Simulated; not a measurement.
# K2OsBr6, PBE: a self-consistent calculation at fixed positions

Program: an electronic-structure code (development build), plane waves with its own PAW datasets. The cell is a known structure type with other elements put in, then strained and with its atoms displaced. It was generated, and needn't be a real material.

## Input

Lengths are in Å, energies in eV and positions fractional. Keys for the starting density, mixing and convergence are left out.

```yaml
crystal:
  lattice:
    - [-0.031961, 5.103786, 5.093507]
    - [5.219642, -0.049589, 5.111135]
    - [5.19487, 5.096642, -0.024817]
  atoms:
    - { symbol: K, position: [0.29016, 0.230465, 0.241709] }
    - { symbol: K, position: [0.791059, 0.744364, 0.715178] }
    - { symbol: Os, position: [0.035239, 0.965414, 0.008449] }
    - { symbol: Br, position: [0.82871, 0.212563, 0.228465] }
    - { symbol: Br, position: [0.218105, 0.699381, 0.283946] }
    - { symbol: Br, position: [0.232737, 0.794306, 0.728481] }
    - { symbol: Br, position: [0.74572, 0.218851, 0.817187] }
    - { symbol: Br, position: [0.249127, 0.197514, 0.778052] }
    - { symbol: Br, position: [0.769295, 0.792657, 0.206928] }
kpoints:
  mp_grid: { grid: [3, 3, 3], shift: [0.5, 0.5, 0.5] }
magnetization:
  spin_polarized: false
scf:
  occupations: { method: fermi_dirac }
  lower_state_search: "off"
hamiltonian:
  pseudopotentials: { kind: paw }
  xc: pbe
basis:
  ecutwfc: 420
```

## Result

- Free energy: -31165.5612 eV per cell, -3462.8401 eV per atom (its zero depends on the PAW datasets)
- Energy extrapolated to zero smearing: -31165.4112 eV per cell
- Valence electrons: 76
- k-points at the start of the run: 14
- Spin: not polarised

Electrons near each atom are the smooth valence density's integral over a sphere (radii in Å: K 1.40, Os 1.40, Br 1.40). The spheres may overlap, only waves up to 11 Å⁻¹ are summed, and the values aren't ionic charges.

| Atom | Electrons |
|---|---|
| K 1 | 7.81 |
| K 2 | 7.80 |
| Os 3 | 15.24 |
| Br 4 | 6.17 |
| Br 5 | 6.19 |
| Br 6 | 6.19 |
| Br 7 | 6.16 |
| Br 8 | 6.28 |
| Br 9 | 6.32 |

Long-wave Fourier components of the smooth valence density, as its integral over the cell times exp(-iG·r), in electrons:

| h k l | d, Å | Re | Im |
|---|---|---|---|
| 0 1 0 | 5.986 | 19.4 | 2.78 |
| 1 0 0 | 5.958 | 18.2 | -3.48 |
| 0 0 1 | 5.949 | 15.9 | -1.14 |
| 1 1 1 | 5.910 | 17.9 | -0.53 |
| 0 1 1 | 5.223 | 9.62 | -1.87 |
| 1 0 1 | 5.125 | 8.62 | -0.46 |
| 1 1 0 | 5.115 | 9.13 | 4.17 |
| 1 -1 0 | 3.678 | 14.0 | -6.89 |
| 1 0 -1 | 3.657 | 13.9 | 0.10 |
| 1 2 1 | 3.652 | 14.6 | 4.76 |
| 1 1 2 | 3.638 | 15.0 | 1.89 |
| 0 1 -1 | 3.635 | 16.0 | -3.04 |
| 2 1 1 | 3.605 | 13.5 | -9.15 |
| 0 2 1 | 3.149 | 6.52 | 3.25 |

This state isn't known to be the ground state.
